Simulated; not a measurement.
# In4Au2Eu2, PBE: a self-consistent calculation at fixed positions

Program: an electronic-structure code (development build), plane waves with its own PAW datasets. The cell matches entry 7209385 of the Crystallography Open Database, at 1.046 times its volume per atom.

## Input

Lengths are in Å, energies in eV and positions fractional. Keys for the starting density, mixing and convergence are left out.

```yaml
crystal:
  lattice:
    - [2.37545407, 5.61005014, 0.0]
    - [2.37545407, -5.61005014, 0.0]
    - [0.0, 0.0, -7.64753103]
  atoms:
    - { symbol: In, position: [0.36364, 0.63636, 0.94763] }
    - { symbol: In, position: [0.63636, 0.36364, 0.44763] }
    - { symbol: In, position: [0.63636, 0.36364, 0.05237] }
    - { symbol: In, position: [0.36364, 0.63636, 0.55237] }
    - { symbol: Au, position: [0.78946, 0.21054, 0.75] }
    - { symbol: Au, position: [0.21054, 0.78946, 0.25] }
    - { symbol: Eu, position: [0.07593, 0.92407, 0.75] }
    - { symbol: Eu, position: [0.92407, 0.07593, 0.25] }
kpoints:
  mp_grid: { grid: [4, 4, 3], shift: [0.0, 0.0, 0.0] }
magnetization:
  spin_polarized: true
scf:
  occupations: { method: fermi_dirac }
hamiltonian:
  pseudopotentials: { kind: paw }
  xc: pbe
basis:
  ecutwfc: 420
```

## Result

- Free energy: -66227.5110 eV per cell, -8278.4389 eV per atom (its zero depends on the PAW datasets)
- Energy extrapolated to zero smearing: -66227.3989 eV per cell
- Valence electrons: 124
- k-points at the start of the run: 14
- Spin: collinear
- Total spin moment of the cell: about 14.0 μB

Electrons near each atom are the smooth valence density's integral over a sphere (radii in Å: In 1.40, Au 1.40, Eu 1.40). The spheres may overlap, only waves up to 11 Å⁻¹ are summed, and the values aren't ionic charges. The spin moments are the program's own, from other spheres that don't overlap.

| Atom | Electrons | Spin moment, μB |
|---|---|---|
| In 1 | 11.47 | -0.01 |
| In 2 | 11.47 | -0.01 |
| In 3 | 11.47 | -0.01 |
| In 4 | 11.47 | -0.01 |
| Au 5 | 17.85 | -0.01 |
| Au 6 | 17.85 | -0.01 |
| Eu 7 | 14.76 | 6.78 |
| Eu 8 | 14.76 | 6.78 |

Long-wave Fourier components of the smooth valence density, as its integral over the cell times exp(-iG·r), in electrons:

| h k l | d, Å | Re | Im |
|---|---|---|---|
| 1 -1 0 | 5.610 | -18.9 | 0.00 |
| 1 -1 1 | 4.523 | -6.38 | 0.00 |
| 1 -1 -1 | 4.523 | 6.38 | 0.00 |
| 0 1 0 | 4.375 | 3.96 | 0.00 |
| 1 0 0 | 4.375 | 3.96 | 0.00 |
| 0 0 2 | 3.824 | -22.5 | 0.00 |
| 0 1 1 | 3.797 | 7.65 | 0.00 |
| 0 1 -1 | 3.797 | -7.65 | 0.00 |
| 1 0 1 | 3.797 | -7.65 | 0.00 |
| 1 0 -1 | 3.797 | 7.65 | 0.00 |
| 1 -1 2 | 3.160 | 6.29 | 0.00 |
| 1 -1 -2 | 3.160 | 6.29 | 0.00 |
| 1 -2 0 | 2.939 | 12.0 | 0.00 |
| 2 -1 0 | 2.939 | 12.0 | 0.00 |

This state isn't known to be the ground state.
